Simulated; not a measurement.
# Si2Co2Er, PBE: a self-consistent calculation at fixed positions

Program: an electronic-structure code (development build), plane waves with its own PAW datasets. The cell is a known structure type with other elements put in, then strained and with its atoms displaced. It was generated, and needn't be a real material.

## Input

Lengths are in Å, energies in eV and positions fractional. Keys for the starting density, mixing and convergence are left out.

```yaml
crystal:
  lattice:
    - [-0.030402, 4.013806, 0.017867]
    - [4.041292, -0.030402, -0.046435]
    - [2.062035, 1.969927, -4.864374]
  atoms:
    - { symbol: Si, position: [0.408877, 0.366409, 0.21005] }
    - { symbol: Si, position: [0.640915, 0.660476, 0.730897] }
    - { symbol: Co, position: [0.729289, 0.240525, 0.515108] }
    - { symbol: Co, position: [0.255747, 0.760479, 0.497919] }
    - { symbol: Er, position: [0.021962, 0.984025, 0.977518] }
kpoints:
  mp_grid: { grid: [5, 5, 4], shift: [0.5, 0.5, 0.5] }
magnetization:
  spin_polarized: false
scf:
  occupations: { method: fermi_dirac }
  lower_state_search: "off"
hamiltonian:
  pseudopotentials: { kind: paw }
  xc: pbe
basis:
  ecutwfc: 420
```

## Result

- Free energy: -23612.9648 eV per cell, -4722.5930 eV per atom (its zero depends on the PAW datasets)
- Energy extrapolated to zero smearing: -23612.6512 eV per cell
- Valence electrons: 64
- k-points at the start of the run: 50
- Spin: not polarised

Electrons near each atom are the smooth valence density's integral over a sphere (radii in Å: Si 1.40, Co 1.39, Er 1.40). The spheres may overlap, only waves up to 11 Å⁻¹ are summed, and the values aren't ionic charges.

| Atom | Electrons |
|---|---|
| Si 1 | 3.58 |
| Si 2 | 3.93 |
| Co 3 | 16.83 |
| Co 4 | 16.81 |
| Er 5 | 20.02 |

Long-wave Fourier components of the smooth valence density, as its integral over the cell times exp(-iG·r), in electrons:

| h k l | d, Å | Re | Im |
|---|---|---|---|
| 0 0 1 | 4.849 | -11.6 | 3.89 |
| 0 1 1 | 3.760 | 12.8 | 3.67 |
| 1 0 0 | 3.720 | 11.3 | -1.95 |
| 0 1 0 | 3.699 | 16.0 | 1.85 |
| 1 0 1 | 3.697 | 14.7 | -0.03 |
| 1 -1 0 | 2.869 | -9.08 | -4.71 |
| 1 1 1 | 2.826 | -8.70 | 1.26 |
| 0 1 2 | 2.553 | 11.5 | 5.07 |
| 1 0 -1 | 2.528 | 16.1 | -3.49 |
| 1 0 2 | 2.507 | 13.9 | 1.95 |
| 0 1 -1 | 2.496 | 10.8 | -0.83 |
| 1 -1 -1 | 2.494 | 34.5 | -2.71 |
| 1 1 2 | 2.453 | 34.6 | 2.22 |
| 1 -1 1 | 2.445 | 34.5 | -1.01 |

This state isn't known to be the ground state.
